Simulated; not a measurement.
# Nb8, PBE: a self-consistent calculation at fixed positions

Program: an electronic-structure code (development build), plane waves with its own PAW datasets. The cell is strained, with displaced atoms. It was generated, and needn't be a real material.

## Input

Lengths are in Å, energies in eV and positions fractional. Keys for the starting density, mixing and convergence are left out.

```yaml
crystal:
  lattice:
    - [-4.873305, 1.62151, 1.621857]
    - [3.286197, 0.019894, 3.335798]
    - [0.030045, 6.56643, 0.009744]
  atoms:
    - { symbol: Nb, position: [0.999699, 0.994319, 0.005936] }
    - { symbol: Nb, position: [0.004508, 0.01149, 0.49043] }
    - { symbol: Nb, position: [0.007366, 0.521342, 0.24608] }
    - { symbol: Nb, position: [0.502688, 0.732608, 0.38068] }
    - { symbol: Nb, position: [0.000295, 0.497163, 0.752568] }
    - { symbol: Nb, position: [0.481542, 0.239436, 0.139653] }
    - { symbol: Nb, position: [0.490701, 0.750524, 0.864728] }
    - { symbol: Nb, position: [0.493368, 0.249427, 0.62277] }
kpoints:
  mp_grid: { grid: [4, 4, 3], shift: [0.0, 0.0, 0.5] }
magnetization:
  spin_polarized: false
scf:
  occupations: { method: fermi_dirac }
  lower_state_search: "off"
hamiltonian:
  pseudopotentials: { kind: paw }
  xc: pbe
basis:
  ecutwfc: 420
```

## Result

- Free energy: -36418.2079 eV per cell, -4552.2760 eV per atom (its zero depends on the PAW datasets)
- Energy extrapolated to zero smearing: -36418.0337 eV per cell
- Valence electrons: 104
- k-points at the start of the run: 26
- Spin: not polarised

Electrons near each atom are the smooth valence density's integral over a sphere (radii in Å: Nb 1.40). The spheres may overlap, only waves up to 11 Å⁻¹ are summed, and the values aren't ionic charges.

| Atom | Electrons |
|---|---|
| Nb 1 | 11.55 |
| Nb 2 | 11.60 |
| Nb 3 | 11.56 |
| Nb 4 | 11.60 |
| Nb 5 | 11.51 |
| Nb 6 | 11.55 |
| Nb 7 | 11.53 |
| Nb 8 | 11.57 |

Long-wave Fourier components of the smooth valence density, as its integral over the cell times exp(-iG·r), in electrons:

| h k l | d, Å | Re | Im |
|---|---|---|---|
| 0 0 1 | 6.195 | -1.20 | -1.10 |
| 1 0 0 | 4.614 | 0.08 | -2.68 |
| 1 0 1 | 4.479 | 1.41 | -1.57 |
| 0 1 0 | 4.201 | -0.27 | 0.70 |
| 1 -1 0 | 4.150 | 1.43 | -0.61 |
| 0 1 1 | 3.755 | 0.76 | 0.38 |
| 1 -1 1 | 3.708 | -3.54 | -2.65 |
| 0 1 -1 | 3.252 | 0.59 | 1.50 |
| 1 -1 -1 | 3.236 | 0.62 | 1.32 |
| 1 0 -1 | 3.224 | 1.83 | 0.23 |
| 0 0 2 | 3.098 | -1.56 | 0.25 |
| 1 0 2 | 3.089 | 0.65 | 0.48 |
| 0 1 2 | 2.699 | 0.06 | -1.01 |
| 1 -1 2 | 2.677 | 0.11 | 1.28 |

This state isn't known to be the ground state.
